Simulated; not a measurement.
# Y2B2Al2, a composed functional: a self-consistent calculation at fixed positions

Program: an electronic-structure code (development build), plane waves with its own PAW datasets. The cell is a known structure type with other elements put in, then strained and with its atoms displaced. It was generated, and needn't be a real material.

## Input

Lengths are in Å, energies in eV and positions fractional. Keys for the starting density, mixing and convergence are left out.

```yaml
crystal:
  lattice:
    - [3.689334, 0.035834, -0.012059]
    - [1.798478, -4.681084, -0.075273]
    - [0.017233, -0.076765, -5.425882]
  atoms:
    - { symbol: "Y", position: [0.271138, 0.414311, 0.765695] }
    - { symbol: "Y", position: [0.692378, 0.613114, 0.213814] }
    - { symbol: B, position: [0.622263, 0.822898, 0.745223] }
    - { symbol: B, position: [0.357987, 0.212659, 0.282617] }
    - { symbol: Al, position: [0.981376, 0.030968, 0.005635] }
    - { symbol: Al, position: [0.989687, 0.001297, 0.499547] }
kpoints:
  mp_grid: { grid: [5, 4, 4], shift: [0.5, 0.0, 0.5] }
magnetization:
  spin_polarized: false
scf:
  occupations: { method: fermi_dirac }
  lower_state_search: "off"
hamiltonian:
  pseudopotentials: { kind: paw }
  xc: { exchange: r2scan, correlation: pbesol }
basis:
  ecutwfc: 500
```

## Result

- Free energy: -9133.3816 eV per cell, -1522.2303 eV per atom (its zero depends on the PAW datasets)
- Energy extrapolated to zero smearing: -9133.3444 eV per cell
- Valence electrons: 34
- k-points at the start of the run: 40
- Spin: not polarised

Electrons near each atom are the smooth valence density's integral over a sphere (radii in Å: Y 1.40, B 1.15, Al 1.40). The spheres may overlap, only waves up to 11 Å⁻¹ are summed, and the values aren't ionic charges.

| Atom | Electrons |
|---|---|
| Y 1 | 9.06 |
| Y 2 | 9.05 |
| B 3 | 2.66 |
| B 4 | 2.64 |
| Al 5 | 2.36 |
| Al 6 | 2.34 |

Long-wave Fourier components of the smooth valence density, as its integral over the cell times exp(-iG·r), in electrons:

| h k l | d, Å | Re | Im |
|---|---|---|---|
| 0 0 1 | 5.424 | 2.21 | 0.16 |
| 0 1 0 | 4.697 | -8.07 | 0.61 |
| 0 1 1 | 3.603 | 2.20 | 0.35 |
| 0 1 -1 | 3.501 | -5.55 | 1.11 |
| 1 0 0 | 3.457 | -3.50 | -0.31 |
| 1 1 0 | 3.411 | -5.97 | 0.02 |
| 1 0 -1 | 2.921 | -7.85 | -0.09 |
| 1 1 1 | 2.910 | -8.50 | -1.24 |
| 1 0 1 | 2.909 | 7.33 | 1.73 |
| 1 1 -1 | 2.866 | 7.81 | -0.39 |
| 0 0 2 | 2.712 | -10.5 | -0.69 |
| 1 -1 0 | 2.411 | 6.90 | 1.35 |
| 0 1 2 | 2.379 | 7.36 | 0.32 |
| 1 2 0 | 2.364 | 6.55 | -0.40 |

This state isn't known to be the ground state.
